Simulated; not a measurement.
# OZr, HSE06: a self-consistent calculation at fixed positions

Program: an electronic-structure code (development build), plane waves with its own PAW datasets. The cell is a known structure type with other elements put in, at an estimated volume. It was generated, and needn't be a real material.

## Input

Lengths are in Å, energies in eV and positions fractional. Keys for the starting density, mixing and convergence are left out.

```yaml
crystal:
  lattice:
    - [0.0, 2.390562, 2.390562]
    - [2.390562, 0.0, 2.390562]
    - [2.390562, 2.390562, 0.0]
  atoms:
    - { symbol: O, position: [0.0, 0.0, 0.0] }
    - { symbol: Zr, position: [0.5, 0.5, 0.5] }
kpoints:
  mp_grid: { grid: [4, 4, 4], shift: [0, 0, 0] }
magnetization:
  spin_polarized: false
scf:
  occupations: { method: fermi_dirac }
hamiltonian:
  pseudopotentials: { kind: paw }
  xc: hse06
basis:
  ecutwfc: 420
```

## Result

The hybrid ran on the mesh above. Its free energy and density were then corrected to a 6×6×6 mesh, by adding the change that a PBE run showed between the two meshes.

- Free energy: -4754.9474 eV per cell, -2377.4737 eV per atom (its zero depends on the PAW datasets)
- Valence electrons: 18
- k-points at the start of the run: 8
- Spin: not polarised

Electrons near each atom are the smooth valence density's integral over a sphere (radii in Å: O 0.95, Zr 1.40). The spheres may overlap, only waves up to 11 Å⁻¹ are summed, and the values aren't ionic charges.

| Atom | Electrons |
|---|---|
| O 1 | 5.69 |
| Zr 2 | 10.00 |

Long-wave Fourier components of the smooth valence density, as its integral over the cell times exp(-iG·r), in electrons:

| h k l | d, Å | Re | Im |
|---|---|---|---|
| 0 0 1 | 2.760 | -1.12 | 0.00 |
| 0 1 0 | 2.760 | -1.12 | 0.00 |
| 1 0 0 | 2.760 | -1.12 | 0.00 |
| 1 1 1 | 2.760 | -1.12 | 0.00 |
| 0 1 1 | 2.391 | 8.01 | 0.00 |
| 1 0 1 | 2.391 | 8.01 | 0.00 |
| 1 1 0 | 2.391 | 8.01 | 0.00 |
| 0 1 -1 | 1.690 | 4.40 | 0.00 |
| 1 0 -1 | 1.690 | 4.40 | 0.00 |
| 1 1 2 | 1.690 | 4.40 | 0.00 |
| 1 2 1 | 1.690 | 4.40 | 0.00 |
| 1 -1 0 | 1.690 | 4.40 | 0.00 |
| 2 1 1 | 1.690 | 4.40 | 0.00 |
| 0 1 2 | 1.442 | 0.41 | 0.00 |

This state isn't known to be the ground state.
